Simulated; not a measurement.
# Pr2Zn2S4O2, RPBE: a self-consistent calculation at fixed positions

Program: an electronic-structure code (development build), plane waves with its own PAW datasets. The cell is a known structure type with other elements put in, then strained and with its atoms displaced. It was generated, and needn't be a real material.

## Input

Lengths are in Å, energies in eV and positions fractional. Keys for the starting density, mixing and convergence are left out.

```yaml
crystal:
  lattice:
    - [4.102528, 0.043038, 0.115963]
    - [0.043053, 3.961376, 0.025306]
    - [0.369796, 0.08067, 12.22957]
  atoms:
    - { symbol: Pr, position: [0.258797, 0.296747, 0.089116] }
    - { symbol: Pr, position: [0.768871, 0.780094, 0.903253] }
    - { symbol: Zn, position: [0.280338, 0.2349, 0.59877] }
    - { symbol: Zn, position: [0.76752, 0.754279, 0.392904] }
    - { symbol: S, position: [0.250537, 0.242355, 0.404036] }
    - { symbol: S, position: [0.748509, 0.723299, 0.59136] }
    - { symbol: S, position: [0.290504, 0.227105, 0.793272] }
    - { symbol: S, position: [0.767683, 0.765811, 0.194199] }
    - { symbol: O, position: [0.720841, 0.232687, 0.000274] }
    - { symbol: O, position: [0.234915, 0.756311, 0.00647] }
kpoints:
  mp_grid: { grid: [5, 5, 2], shift: [0.5, 0.0, 0.0] }
magnetization:
  spin_polarized: false
scf:
  occupations: { method: fermi_dirac, width: 0.0339 }
  lower_state_search: "off"
hamiltonian:
  pseudopotentials: { kind: paw }
  xc: rpbe
basis:
  ecutwfc: 420
```

## Result

- Free energy: -25308.0918 eV per cell, -2530.8092 eV per atom (its zero depends on the PAW datasets)
- Energy extrapolated to zero smearing: -25308.0163 eV per cell
- Valence electrons: 86
- k-points at the start of the run: 26
- Spin: not polarised

Electrons near each atom are the smooth valence density's integral over a sphere (radii in Å: Pr 1.40, Zn 1.40, S 1.32, O 0.95). The spheres may overlap, only waves up to 11 Å⁻¹ are summed, and the values aren't ionic charges.

| Atom | Electrons |
|---|---|
| Pr 1 | 10.59 |
| Pr 2 | 10.43 |
| Zn 3 | 11.00 |
| Zn 4 | 10.94 |
| S 5 | 5.16 |
| S 6 | 5.16 |
| S 7 | 5.27 |
| S 8 | 5.26 |
| O 9 | 5.74 |
| O 10 | 5.74 |

Long-wave Fourier components of the smooth valence density, as its integral over the cell times exp(-iG·r), in electrons:

| h k l | d, Å | Re | Im |
|---|---|---|---|
| 0 0 1 | 12.214 | 7.47 | -0.26 |
| 0 0 2 | 6.107 | 20.9 | -0.33 |
| 1 0 0 | 4.096 | -1.35 | 0.10 |
| 0 0 3 | 4.071 | 9.69 | -0.99 |
| 0 1 0 | 3.961 | 1.62 | 0.22 |
| 1 0 1 | 3.954 | 6.20 | -2.18 |
| 1 0 -1 | 3.817 | -5.22 | 2.43 |
| 0 1 1 | 3.781 | 6.32 | 2.51 |
| 0 1 -1 | 3.754 | -6.73 | -1.50 |
| 1 0 2 | 3.498 | -20.1 | 1.85 |
| 0 1 2 | 3.341 | -18.7 | 1.97 |
| 1 0 -2 | 3.314 | 19.1 | -3.97 |
| 0 1 -2 | 3.305 | 18.4 | -3.79 |
| 0 0 4 | 3.053 | -15.2 | -2.99 |

This state isn't known to be the ground state.
